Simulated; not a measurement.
# Hg2Cr2O8, r2SCAN: a self-consistent calculation at fixed positions

Program: an electronic-structure code (development build), plane waves with its own PAW datasets. The cell is a known structure type with other elements put in, at an estimated volume. It was generated, and needn't be a real material.

## Input

Lengths are in Å, energies in eV and positions fractional. Keys for the starting density, mixing and convergence are left out.

```yaml
crystal:
  lattice:
    - [2.88765761, 4.43625182, 0.0]
    - [2.88765761, -4.43625182, 0.0]
    - [0.0, 0.0, -7.04470507]
  atoms:
    - { symbol: Hg, position: [0.0, 0.0, 0.0] }
    - { symbol: Hg, position: [0.0, 0.0, 0.5] }
    - { symbol: Cr, position: [0.355, 0.645, 0.75] }
    - { symbol: Cr, position: [0.645, 0.355, 0.25] }
    - { symbol: O, position: [0.24, 0.76, 0.97] }
    - { symbol: O, position: [0.76, 0.24, 0.47] }
    - { symbol: O, position: [0.76, 0.24, 0.03] }
    - { symbol: O, position: [0.24, 0.76, 0.53] }
    - { symbol: O, position: [0.24, 0.28, 0.75] }
    - { symbol: O, position: [0.76, 0.72, 0.25] }
    - { symbol: O, position: [0.28, 0.24, 0.25] }
    - { symbol: O, position: [0.72, 0.76, 0.75] }
kpoints:
  mp_grid: { grid: [4, 4, 3], shift: [0.0, 0.0, 0.5] }
magnetization:
  spin_polarized: false
scf:
  occupations: { method: fermi_dirac, width: 0.0318 }
  lower_state_search: "off"
hamiltonian:
  pseudopotentials: { kind: paw }
  xc: r2scan
total_charge: 2
basis:
  ecutwfc: 500
```

## Result

- Free energy: -38970.7338 eV per cell, -3247.5611 eV per atom (its zero depends on the PAW datasets)
- Energy extrapolated to zero smearing: -38970.7255 eV per cell
- Valence electrons: 114
- k-points at the start of the run: 14
- Spin: not polarised

Electrons near each atom are the smooth valence density's integral over a sphere (radii in Å: Hg 1.40, Cr 1.40, O 0.95). The spheres may overlap, only waves up to 11 Å⁻¹ are summed, and the values aren't ionic charges.

| Atom | Electrons |
|---|---|
| Hg 1 | 18.36 |
| Hg 2 | 18.36 |
| Cr 3 | 14.43 |
| Cr 4 | 14.43 |
| O 5 | 5.43 |
| O 6 | 5.43 |
| O 7 | 5.43 |
| O 8 | 5.43 |
| O 9 | 5.52 |
| O 10 | 5.52 |
| O 11 | 5.52 |
| O 12 | 5.52 |

Long-wave Fourier components of the smooth valence density, as its integral over the cell times exp(-iG·r), in electrons:

| h k l | d, Å | Re | Im |
|---|---|---|---|
| 0 1 0 | 4.840 | 18.3 | 0.00 |
| 1 0 0 | 4.840 | 18.3 | 0.00 |
| 1 -1 0 | 4.436 | 25.1 | 0.00 |
| 0 1 1 | 3.989 | -20.5 | 0.00 |
| 0 1 -1 | 3.989 | 20.5 | 0.00 |
| 1 0 1 | 3.989 | 20.5 | 0.00 |
| 1 0 -1 | 3.989 | -20.5 | 0.00 |
| 1 -1 1 | 3.754 | -24.2 | 0.00 |
| 1 -1 -1 | 3.754 | 24.2 | 0.00 |
| 0 0 2 | 3.522 | 6.26 | 0.00 |
| 1 1 0 | 2.888 | 41.6 | 0.00 |
| 0 1 2 | 2.848 | 36.6 | 0.00 |
| 0 1 -2 | 2.848 | 36.6 | 0.00 |
| 1 0 2 | 2.848 | 36.6 | 0.00 |

This state isn't known to be the ground state.
